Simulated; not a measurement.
# S8Ho4Cu4, PBE: a self-consistent calculation at fixed positions

Program: an electronic-structure code (development build), plane waves with its own PAW datasets. The cell is strained, with displaced atoms. It was generated, and needn't be a real material.

## Input

Lengths are in Å, energies in eV and positions fractional. Keys for the starting density, mixing and convergence are left out.

```yaml
crystal:
  lattice:
    - [12.949067, 0.493669, 0.209993]
    - [0.146451, 4.002529, 0.070486]
    - [0.09844, 0.111381, 6.01845]
  atoms:
    - { symbol: S, position: [0.468505, 0.253198, 0.72391] }
    - { symbol: S, position: [0.036701, 0.776552, 0.240528] }
    - { symbol: S, position: [0.959087, 0.250297, 0.726951] }
    - { symbol: S, position: [0.532429, 0.77636, 0.267064] }
    - { symbol: Ho, position: [0.14196, 0.233368, 0.48637] }
    - { symbol: Ho, position: [0.36463, 0.745421, 0.998676] }
    - { symbol: Ho, position: [0.637005, 0.239651, 0.003388] }
    - { symbol: Ho, position: [0.875357, 0.772562, 0.495845] }
    - { symbol: Cu, position: [0.438017, 0.272514, 0.39427] }
    - { symbol: Cu, position: [0.055748, 0.732301, 0.914723] }
    - { symbol: Cu, position: [0.948849, 0.267301, 0.118238] }
    - { symbol: Cu, position: [0.546777, 0.764889, 0.621404] }
    - { symbol: S, position: [0.298687, 0.226722, 0.226023] }
    - { symbol: S, position: [0.194079, 0.725376, 0.718707] }
    - { symbol: S, position: [0.797802, 0.243535, 0.229231] }
    - { symbol: S, position: [0.716479, 0.769664, 0.786909] }
kpoints:
  mp_grid: { grid: [2, 5, 3], shift: [0.5, 0.0, 0.0] }
magnetization:
  spin_polarized: false
scf:
  occupations: { method: fermi_dirac }
  lower_state_search: "off"
hamiltonian:
  pseudopotentials: { kind: paw }
  xc: pbe
basis:
  ecutwfc: 420
```

## Result

- Free energy: -79002.6753 eV per cell, -4937.6672 eV per atom (its zero depends on the PAW datasets)
- Energy extrapolated to zero smearing: -79001.3625 eV per cell
- Valence electrons: 208
- k-points at the start of the run: 15
- Spin: not polarised

Electrons near each atom are the smooth valence density's integral over a sphere (radii in Å: S 1.32, Ho 1.40, Cu 1.40). The spheres may overlap, only waves up to 11 Å⁻¹ are summed, and the values aren't ionic charges.

| Atom | Electrons |
|---|---|
| S 1 | 5.70 |
| S 2 | 5.78 |
| S 3 | 5.46 |
| S 4 | 5.54 |
| Ho 5 | 19.09 |
| Ho 6 | 19.04 |
| Ho 7 | 19.08 |
| Ho 8 | 19.08 |
| Cu 9 | 19.10 |
| Cu 10 | 19.09 |
| Cu 11 | 18.96 |
| Cu 12 | 18.86 |
| S 13 | 5.68 |
| S 14 | 5.62 |
| S 15 | 5.62 |
| S 16 | 5.46 |

Long-wave Fourier components of the smooth valence density, as the integral over the cell of the density times exp(-iG·r), in electrons:

| h k l | d, Å | Re | Im |
|---|---|---|---|
| 1 0 0 | 12.918 | 1.27 | -3.09 |
| 2 0 0 | 6.459 | 47.3 | 2.90 |
| 0 0 1 | 6.013 | 1.38 | -4.09 |
| 1 0 1 | 5.517 | 1.83 | -1.34 |
| 1 0 -1 | 5.389 | 5.49 | 8.38 |
| 2 0 1 | 4.470 | 24.0 | -4.55 |
| 2 0 -1 | 4.335 | -28.6 | -4.32 |
| 3 0 0 | 4.306 | 0.24 | -0.36 |
| 0 1 0 | 3.992 | 1.97 | -0.11 |
| 1 1 0 | 3.896 | -0.18 | 4.24 |
| 1 -1 0 | 3.737 | -1.35 | 2.54 |
| 3 0 1 | 3.553 | 74.4 | -10.4 |
| 2 1 0 | 3.514 | -10.2 | 1.80 |
| 3 0 -1 | 3.451 | 76.0 | -0.15 |

This state isn't known to be the ground state. Spin polarisation was switched off, and a magnetic state may lie much lower.
